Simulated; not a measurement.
# O8P2Sc2, PBE: a self-consistent calculation at fixed positions

Program: an electronic-structure code (development build), plane waves with its own PAW datasets. The cell is a slab in vacuum. It was generated, and needn't be a real material.

## Input

Lengths are in Å, energies in eV and positions fractional. Keys for the starting density, mixing and convergence are left out.

```yaml
crystal:
  lattice:
    - [5.630926, 0.0, 0.0]
    - [-1.5744, 5.344747, 0.0]
    - [0.0, 0.0, 13.370517]
  atoms:
    - { symbol: O, position: [0.168908, 0.219303, 0.016039] }
    - { symbol: O, position: [0.256276, 0.737697, 0.032785] }
    - { symbol: O, position: [0.784014, 0.825848, 0.014494] }
    - { symbol: O, position: [0.478575, 0.508925, 0.164155] }
    - { symbol: O, position: [0.024739, 0.558234, 0.200567] }
    - { symbol: O, position: [0.72887, 0.256997, 0.059564] }
    - { symbol: O, position: [0.422154, 0.957321, 0.203895] }
    - { symbol: O, position: [0.93978, 0.036085, 0.183328] }
    - { symbol: P, position: [0.911429, 0.087299, 0.070808] }
    - { symbol: P, position: [0.293081, 0.688781, 0.14761] }
    - { symbol: Sc, position: [0.687314, 0.289099, 0.232105] }
    - { symbol: Sc, position: [0.059272, 0.902981, 0.318321] }
kpoints:
  mp_grid: { grid: [4, 4, 1], shift: [0.0, 0.5, 0.0] }
magnetization:
  spin_polarized: false
scf:
  occupations: { method: fermi_dirac }
  lower_state_search: "off"
hamiltonian:
  pseudopotentials: { kind: paw }
  xc: pbe
basis:
  ecutwfc: 420
```

## Result

- Free energy: -10321.2806 eV per cell, -860.1067 eV per atom (its zero depends on the PAW datasets)
- Energy extrapolated to zero smearing: -10321.1084 eV per cell
- Valence electrons: 80
- k-points at the start of the run: 8
- Spin: not polarised

Electrons near each atom are the smooth valence density's integral over a sphere (radii in Å: O 0.95, P 1.39, Sc 1.40). The spheres may overlap, only waves up to 11 Å⁻¹ are summed, and the values aren't ionic charges.

| Atom | Electrons |
|---|---|
| O 1 | 5.58 |
| O 2 | 5.62 |
| O 3 | 5.56 |
| O 4 | 5.71 |
| O 5 | 5.77 |
| O 6 | 5.69 |
| O 7 | 5.77 |
| O 8 | 5.87 |
| P 9 | 8.78 |
| P 10 | 7.95 |
| Sc 11 | 9.62 |
| Sc 12 | 9.29 |

Long-wave Fourier components of the smooth valence density, as its integral over the cell times exp(-iG·r), in electrons:

| h k l | d, Å | Re | Im |
|---|---|---|---|
| 0 0 1 | 13.370 | 36.4 | -51.9 |
| 0 0 2 | 6.685 | -9.27 | -25.8 |
| 1 0 0 | 5.402 | 9.66 | 1.91 |
| 0 1 0 | 5.345 | 9.33 | -0.24 |
| 1 0 1 | 5.008 | 2.87 | -3.43 |
| 1 0 -1 | 5.008 | -1.40 | 6.42 |
| 0 1 1 | 4.963 | 0.04 | -7.09 |
| 0 1 -1 | 4.963 | 1.59 | 2.75 |
| 1 -1 0 | 4.485 | -4.09 | -2.78 |
| 0 0 3 | 4.457 | 1.07 | 3.64 |
| 1 -1 1 | 4.252 | -7.90 | 15.7 |
| 1 -1 -1 | 4.252 | 5.54 | 2.02 |
| 1 0 2 | 4.202 | 4.21 | 3.21 |
| 1 0 -2 | 4.202 | -1.50 | -7.56 |

This state isn't known to be the ground state.
